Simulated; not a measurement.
# Sn2Zr6, r2SCAN: a self-consistent calculation at fixed positions

Program: an electronic-structure code (development build), plane waves with its own PAW datasets. The cell is strained, with displaced atoms. It was generated, and needn't be a real material.

## Input

Lengths are in Å, energies in eV and positions fractional. Keys for the starting density, mixing and convergence are left out.

```yaml
crystal:
  lattice:
    - [5.617931, 0.001468, 0.002753]
    - [0.001468, 5.614428, -0.000605]
    - [0.002753, -0.000605, 5.620389]
  atoms:
    - { symbol: Sn, position: [0.976629, 0.963722, 0.026305] }
    - { symbol: Sn, position: [0.51043, 0.477342, 0.529286] }
    - { symbol: Zr, position: [0.269315, 0.022774, 0.503394] }
    - { symbol: Zr, position: [0.48801, 0.765273, 0.004613] }
    - { symbol: Zr, position: [0.74396, 0.02107, 0.433295] }
    - { symbol: Zr, position: [0.51211, 0.261801, 0.992744] }
    - { symbol: Zr, position: [0.008491, 0.487431, 0.739324] }
    - { symbol: Zr, position: [0.983326, 0.529375, 0.236925] }
kpoints:
  mp_grid: { grid: [3, 3, 3], shift: [0.0, 0.0, 0.0] }
magnetization:
  spin_polarized: false
scf:
  occupations: { method: gaussian, width: 0.1659 }
  lower_state_search: "off"
hamiltonian:
  pseudopotentials: { kind: paw }
  xc: r2scan
basis:
  ecutwfc: 500
```

## Result

- Free energy: -37248.9915 eV per cell, -4656.1239 eV per atom (its zero depends on the PAW datasets)
- Energy extrapolated to zero smearing: -37248.9260 eV per cell
- Valence electrons: 100
- k-points at the start of the run: 14
- Spin: not polarised

Electrons near each atom are the smooth valence density's integral over a sphere (radii in Å: Sn 1.40, Zr 1.40). The spheres may overlap, only waves up to 11 Å⁻¹ are summed, and the values aren't ionic charges.

| Atom | Electrons |
|---|---|
| Sn 1 | 12.56 |
| Sn 2 | 12.51 |
| Zr 3 | 10.10 |
| Zr 4 | 10.12 |
| Zr 5 | 10.24 |
| Zr 6 | 10.14 |
| Zr 7 | 10.08 |
| Zr 8 | 10.16 |

Long-wave Fourier components of the smooth valence density, as its integral over the cell times exp(-iG·r), in electrons:

| h k l | d, Å | Re | Im |
|---|---|---|---|
| 0 0 1 | 5.620 | 1.01 | -3.36 |
| 1 0 0 | 5.618 | -1.64 | 3.10 |
| 0 1 0 | 5.614 | 0.05 | -0.67 |
| 1 0 1 | 3.975 | 10.1 | -1.97 |
| 0 1 -1 | 3.973 | 1.77 | 12.5 |
| 1 1 0 | 3.972 | 3.45 | 5.11 |
| 0 1 1 | 3.972 | 7.56 | -0.73 |
| 1 0 -1 | 3.971 | 0.68 | 5.03 |
| 1 -1 0 | 3.970 | 2.11 | -4.35 |
| 1 1 1 | 3.245 | 4.69 | 2.85 |
| 1 -1 1 | 3.244 | 0.57 | 1.82 |
| 1 1 -1 | 3.243 | -2.04 | 2.82 |
| 1 -1 -1 | 3.241 | -0.91 | 0.98 |
| 0 0 2 | 2.810 | 23.9 | -2.84 |

This state isn't known to be the ground state.
